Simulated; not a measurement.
# La8Ge4Mg4O24, r2SCAN: a self-consistent calculation at fixed positions

Program: an electronic-structure code (development build), plane waves with its own PAW datasets. The cell is a slab in vacuum. It was generated, and needn't be a real material.

## Input

Lengths are in Å, energies in eV and positions fractional. Keys for the starting density, mixing and convergence are left out.

```yaml
crystal:
  lattice:
    - [5.37644, 0.0, 0.0]
    - [2.633352, -4.678434, 0.0]
    - [0.0, 0.0, 33.70012595]
  atoms:
    - { symbol: La, position: [0.04084, 0.03048, 0.35203716] }
    - { symbol: La, position: [0.357862, 0.371832, 0.48269595] }
    - { symbol: La, position: [0.689676, 0.70587, 0.61375287] }
    - { symbol: La, position: [0.017075, 0.036319, 0.74385042] }
    - { symbol: Ge, position: [0.696351, 0.71269, 0.31838694] }
    - { symbol: Ge, position: [0.02471, 0.037227, 0.45008667] }
    - { symbol: Ge, position: [0.355238, 0.380031, 0.57956366] }
    - { symbol: Ge, position: [0.685388, 0.697723, 0.71038704] }
    - { symbol: Mg, position: [0.041197, 0.030828, 0.25222458] }
    - { symbol: Mg, position: [0.363464, 0.365946, 0.38358696] }
    - { symbol: Mg, position: [0.69505, 0.694769, 0.51438736] }
    - { symbol: Mg, position: [0.015206, 0.030427, 0.64521519] }
    - { symbol: O, position: [0.550421, 0.989144, 0.35559813] }
    - { symbol: O, position: [0.870316, 0.332276, 0.48757069] }
    - { symbol: O, position: [0.196574, 0.649491, 0.6195781] }
    - { symbol: O, position: [0.532471, 0.989327, 0.74777542] }
    - { symbol: O, position: [0.809964, 0.910261, 0.28766306] }
    - { symbol: O, position: [0.138151, 0.243705, 0.41718824] }
    - { symbol: O, position: [0.473504, 0.570098, 0.54858325] }
    - { symbol: O, position: [0.791279, 0.910775, 0.67852436] }
    - { symbol: O, position: [0.053882, 0.520769, 0.34425906] }
    - { symbol: O, position: [0.380058, 0.84793, 0.47478514] }
    - { symbol: O, position: [0.706296, 0.187693, 0.60468844] }
    - { symbol: O, position: [0.026855, 0.524509, 0.73536651] }
    - { symbol: O, position: [0.597359, 0.495071, 0.34920795] }
    - { symbol: O, position: [0.932013, 0.82071, 0.48026413] }
    - { symbol: O, position: [0.244953, 0.163383, 0.61052701] }
    - { symbol: O, position: [0.578391, 0.486563, 0.74198726] }
    - { symbol: O, position: [0.34978, 0.878576, 0.29596607] }
    - { symbol: O, position: [0.681614, 0.209652, 0.42615629] }
    - { symbol: O, position: [0.003931, 0.54741, 0.55733259] }
    - { symbol: O, position: [0.330461, 0.880232, 0.68750057] }
    - { symbol: O, position: [0.837971, 0.427184, 0.2803743] }
    - { symbol: O, position: [0.173044, 0.760759, 0.41198876] }
    - { symbol: O, position: [0.492065, 0.091331, 0.54184906] }
    - { symbol: O, position: [0.822529, 0.425323, 0.67294305] }
    - { symbol: La, position: [0.366535, 0.371898, 0.28572206] }
    - { symbol: La, position: [0.694487, 0.700714, 0.41594787] }
    - { symbol: La, position: [0.025973, 0.032649, 0.54631158] }
    - { symbol: La, position: [0.340431, 0.363146, 0.67781557] }
kpoints:
  mp_grid: { grid: [4, 4, 1], shift: [0.5, 0.0, 0.0] }
magnetization:
  spin_polarized: false
scf:
  occupations: { method: fermi_dirac }
  lower_state_search: "off"
hamiltonian:
  pseudopotentials: { kind: paw }
  xc: r2scan
efield:
  axis: 3
  dipole_correction: true
basis:
  ecutwfc: 500
```

## Result

- Free energy: -88731.8360 eV per cell, -2218.2959 eV per atom (its zero depends on the PAW datasets)
- Energy extrapolated to zero smearing: -88731.7276 eV per cell
- Valence electrons: 328
- k-points at the start of the run: 8
- Spin: not polarised

Electrons near each atom are the smooth valence density's integral over a sphere (radii in Å: La 1.40, Ge 1.40, Mg 1.40, O 0.95). The spheres may overlap, only waves up to 11 Å⁻¹ are summed, and the values aren't ionic charges.

| Atom | Electrons |
|---|---|
| La 1 | 8.24 |
| La 2 | 8.25 |
| La 3 | 8.23 |
| La 4 | 8.09 |
| Ge 5 | 15.49 |
| Ge 6 | 15.38 |
| Ge 7 | 15.38 |
| Ge 8 | 15.43 |
| Mg 9 | 9.19 |
| Mg 10 | 10.10 |
| Mg 11 | 10.20 |
| Mg 12 | 10.14 |
| O 13 | 5.87 |
| O 14 | 5.85 |
| O 15 | 5.85 |
| O 16 | 5.61 |
| O 17 | 5.82 |
| O 18 | 5.83 |
| O 19 | 5.87 |
| O 20 | 5.84 |
| O 21 | 5.82 |
| O 22 | 5.83 |
| O 23 | 5.83 |
| O 24 | 5.73 |
| O 25 | 5.84 |
| O 26 | 5.87 |
| O 27 | 5.83 |
| O 28 | 5.66 |
| O 29 | 5.85 |
| O 30 | 5.86 |
| O 31 | 5.86 |
| O 32 | 5.84 |
| O 33 | 5.75 |
| O 34 | 5.85 |
| O 35 | 5.83 |
| O 36 | 5.86 |
| La 37 | 8.13 |
| La 38 | 8.19 |
| La 39 | 8.20 |
| La 40 | 8.22 |

Long-wave Fourier components of the smooth valence density, as its integral over the cell times exp(-iG·r), in electrons:

| h k l | d, Å | Re | Im |
|---|---|---|---|
| 0 0 1 | 33.700 | -199 | 8.63 |
| 0 0 2 | 16.850 | -14.2 | 0.91 |
| 0 0 3 | 11.233 | 64.7 | -8.74 |
| 0 0 4 | 8.425 | 14.2 | -2.36 |
| 0 0 5 | 6.740 | -38.9 | 9.86 |
| 0 0 6 | 5.617 | -13.3 | 4.58 |
| 0 0 7 | 4.814 | 33.3 | -17.6 |
| 1 0 0 | 4.685 | 3.80 | 10.6 |
| 0 1 0 | 4.678 | 3.76 | 8.95 |
| 1 0 1 | 4.641 | -3.59 | -5.72 |
| 1 0 -1 | 4.641 | 1.35 | 7.77 |
| 1 1 0 | 4.638 | -2.48 | -11.0 |
| 0 1 1 | 4.634 | -0.82 | -6.10 |
| 0 1 -1 | 4.634 | 2.81 | 6.39 |

This state isn't known to be the ground state.
